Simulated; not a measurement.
# Ti4C2S2, PBE: a self-consistent calculation at fixed positions

Program: an electronic-structure code (development build), plane waves with its own PAW datasets. The cell is a slab in vacuum. It was generated, and needn't be a real material.

## Input

Lengths are in Å, energies in eV and positions fractional. Keys for the starting density, mixing and convergence are left out.

```yaml
crystal:
  lattice:
    - [3.25403, 0.0, 0.0]
    - [1.689061, -11.062912, 0.0]
    - [0.0, 0.0, 12.275444]
  atoms:
    - { symbol: Ti, position: [0.774762, 0.129637, 0.207197] }
    - { symbol: Ti, position: [0.971512, 0.619823, 0.149391] }
    - { symbol: Ti, position: [0.695341, 0.42653, 0.121337] }
    - { symbol: Ti, position: [0.782888, 0.914421, 0.08772] }
    - { symbol: C, position: [0.253429, 0.043841, 0.135564] }
    - { symbol: C, position: [0.14619, 0.522249, 0.029787] }
    - { symbol: S, position: [0.745236, 0.241613, 0.007426] }
    - { symbol: S, position: [0.429142, 0.765194, 0.061767] }
kpoints:
  mp_grid: { grid: [6, 2, 1], shift: [0.0, 0.0, 0.0] }
magnetization:
  spin_polarized: false
scf:
  occupations: { method: fermi_dirac }
  lower_state_search: "off"
hamiltonian:
  pseudopotentials: { kind: paw }
  xc: pbe
basis:
  ecutwfc: 420
```

## Result

- Free energy: -12300.0728 eV per cell, -1537.5091 eV per atom (its zero depends on the PAW datasets)
- Energy extrapolated to zero smearing: -12299.8848 eV per cell
- Valence electrons: 68
- k-points at the start of the run: 8
- Spin: not polarised

Electrons near each atom are the smooth valence density's integral over a sphere (radii in Å: Ti 1.40, C 1.06, S 1.32). The spheres may overlap, only waves up to 11 Å⁻¹ are summed, and the values aren't ionic charges.

| Atom | Electrons |
|---|---|
| Ti 1 | 10.97 |
| Ti 2 | 11.27 |
| Ti 3 | 10.85 |
| Ti 4 | 11.04 |
| C 5 | 3.71 |
| C 6 | 3.59 |
| S 7 | 5.03 |
| S 8 | 5.54 |

Long-wave Fourier components of the smooth valence density, as the integral over the cell of the density times exp(-iG·r), in electrons:

| h k l | d, Å | Re | Im |
|---|---|---|---|
| 0 0 1 | 12.275 | 45.6 | -40.4 |
| 0 1 0 | 11.063 | -0.38 | -0.31 |
| 0 1 1 | 8.218 | -3.28 | 1.71 |
| 0 1 -1 | 8.218 | -1.45 | 4.13 |
| 0 0 2 | 6.138 | 4.53 | -43.7 |
| 0 2 0 | 5.532 | 8.03 | -5.60 |
| 0 1 2 | 5.367 | 1.55 | 7.51 |
| 0 1 -2 | 5.367 | -8.35 | 3.38 |
| 0 2 1 | 5.043 | -3.53 | -5.02 |
| 0 2 -1 | 5.043 | 13.3 | 10.1 |
| 0 2 2 | 4.109 | -2.64 | 3.34 |
| 0 2 -2 | 4.109 | -1.32 | 23.7 |
| 0 0 3 | 4.092 | -16.4 | -20.0 |
| 0 1 3 | 3.838 | 11.7 | 4.13 |

This state isn't known to be the ground state.
